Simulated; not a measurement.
# Tl2OsC2Cl4, r2SCAN: a self-consistent calculation at fixed positions

Program: an electronic-structure code (development build), plane waves with its own PAW datasets. The cell is a known structure type with other elements put in, at an estimated volume. It was generated, and needn't be a real material.

## Input

Lengths are in Å, energies in eV and positions fractional. Keys for the starting density, mixing and convergence are left out.

```yaml
crystal:
  lattice:
    - [-3.378279, 3.378279, 4.229252]
    - [3.378279, -3.378279, 4.229252]
    - [3.378279, 3.378279, -4.229252]
  atoms:
    - { symbol: Tl, position: [0.75, 0.25, 0.5] }
    - { symbol: Tl, position: [0.25, 0.75, 0.5] }
    - { symbol: Os, position: [0.0, 0.0, 0.0] }
    - { symbol: C, position: [0.1999, 0.1999, 0.0] }
    - { symbol: C, position: [0.8001, 0.8001, 0.0] }
    - { symbol: Cl, position: [0.2406, 0.2406, 0.4812] }
    - { symbol: Cl, position: [0.2406, 0.7594, 0.0] }
    - { symbol: Cl, position: [0.7594, 0.7594, 0.5188] }
    - { symbol: Cl, position: [0.7594, 0.2406, 0.0] }
kpoints:
  mp_grid: { grid: [4, 4, 4], shift: [0.5, 0.5, 0.5] }
magnetization:
  spin_polarized: false
scf:
  occupations: { method: fermi_dirac }
  lower_state_search: "off"
hamiltonian:
  pseudopotentials: { kind: paw }
  xc: r2scan
basis:
  ecutwfc: 500
```

## Result

- Free energy: -39146.9396 eV per cell, -4349.6600 eV per atom (its zero depends on the PAW datasets)
- Energy extrapolated to zero smearing: -39146.8297 eV per cell
- Valence electrons: 78
- k-points at the start of the run: 11
- Spin: not polarised

Electrons near each atom are the smooth valence density's integral over a sphere (radii in Å: Tl 1.40, Os 1.40, C 1.06, Cl 1.28). The spheres may overlap, only waves up to 11 Å⁻¹ are summed, and the values aren't ionic charges.

| Atom | Electrons |
|---|---|
| Tl 1 | 11.13 |
| Tl 2 | 11.13 |
| Os 3 | 16.26 |
| C 4 | 3.82 |
| C 5 | 3.82 |
| Cl 6 | 6.31 |
| Cl 7 | 6.31 |
| Cl 8 | 6.31 |
| Cl 9 | 6.31 |

Long-wave Fourier components of the smooth valence density, as its integral over the cell times exp(-iG·r), in electrons:

| h k l | d, Å | Re | Im |
|---|---|---|---|
| 0 1 0 | 5.279 | 16.4 | 0.00 |
| 0 1 -1 | 5.279 | 16.4 | 0.00 |
| 1 0 0 | 5.279 | 16.4 | 0.00 |
| 1 0 -1 | 5.279 | 16.4 | 0.00 |
| 0 0 1 | 4.778 | -0.70 | 0.00 |
| 1 -1 0 | 4.778 | -0.70 | 0.00 |
| 1 1 -1 | 4.229 | 8.33 | 0.00 |
| 1 -1 1 | 3.378 | 14.4 | 0.00 |
| 1 -1 -1 | 3.378 | 14.4 | 0.00 |
| 0 2 -1 | 3.167 | 20.2 | 0.00 |
| 1 1 0 | 3.167 | 20.2 | 0.00 |
| 1 1 -2 | 3.167 | 20.2 | 0.00 |
| 2 0 -1 | 3.167 | 20.2 | 0.00 |
| 0 1 1 | 2.845 | 9.13 | 0.00 |

This state isn't known to be the ground state.
